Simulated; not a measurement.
# AuBr, a composed functional: a self-consistent calculation at fixed positions

Program: an electronic-structure code (development build), plane waves with its own PAW datasets. The cell is a known structure type with other elements put in, then strained and with its atoms displaced. It was generated, and needn't be a real material.

## Input

Lengths are in Å, energies in eV and positions fractional. Keys for the starting density, mixing and convergence are left out.

```yaml
crystal:
  lattice:
    - [0.004949, 2.82581, 2.818413]
    - [2.785612, 0.032839, 2.790524]
    - [2.784664, 2.796972, 0.033787]
  atoms:
    - { symbol: Au, position: [0.529894, 0.50924, 0.481529] }
    - { symbol: Br, position: [0.998613, 0.014018, 0.979761] }
kpoints:
  mp_grid: { grid: [6, 6, 6], shift: [0.0, 0.5, 0.5] }
magnetization:
  spin_polarized: false
scf:
  occupations: { method: fermi_dirac, width: 0.0465 }
  lower_state_search: "off"
hamiltonian:
  pseudopotentials: { kind: paw }
  xc:
    exchange: { pbe: { weight: 1.0, kappa: 0.757, mu: 0.1715 } }
    correlation: pbe
basis:
  ecutwfc: 420
```

## Result

- Free energy: -15826.5732 eV per cell, -7913.2866 eV per atom (its zero depends on the PAW datasets)
- Energy extrapolated to zero smearing: -15826.5705 eV per cell
- Valence electrons: 26
- k-points at the start of the run: 108
- Spin: not polarised

Electrons near each atom are the smooth valence density's integral over a sphere (radii in Å: Au 1.40, Br 1.40). The spheres may overlap, only waves up to 11 Å⁻¹ are summed, and the values aren't ionic charges.

| Atom | Electrons |
|---|---|
| Au 1 | 17.74 |
| Br 2 | 6.09 |

Long-wave Fourier components of the smooth valence density, as its integral over the cell times exp(-iG·r), in electrons:

| h k l | d, Å | Re | Im |
|---|---|---|---|
| 1 1 1 | 3.247 | -9.22 | 1.77 |
| 1 0 0 | 3.240 | -9.09 | 2.36 |
| 0 1 0 | 3.197 | -9.24 | 0.44 |
| 0 0 1 | 3.195 | -9.19 | -1.04 |
| 1 0 1 | 2.795 | 13.4 | -0.47 |
| 1 1 0 | 2.787 | 13.0 | -2.87 |
| 0 1 1 | 2.783 | 13.3 | 0.73 |
| 2 1 1 | 1.996 | 7.49 | -2.18 |
| 1 1 2 | 1.973 | 7.64 | 0.02 |
| 1 2 1 | 1.971 | 7.51 | -1.33 |
| 1 -1 0 | 1.970 | 7.57 | -0.84 |
| 1 0 -1 | 1.967 | 7.28 | -2.15 |
| 0 1 -1 | 1.952 | 7.37 | -1.32 |
| 2 1 2 | 1.695 | -4.90 | 1.07 |

This state isn't known to be the ground state.
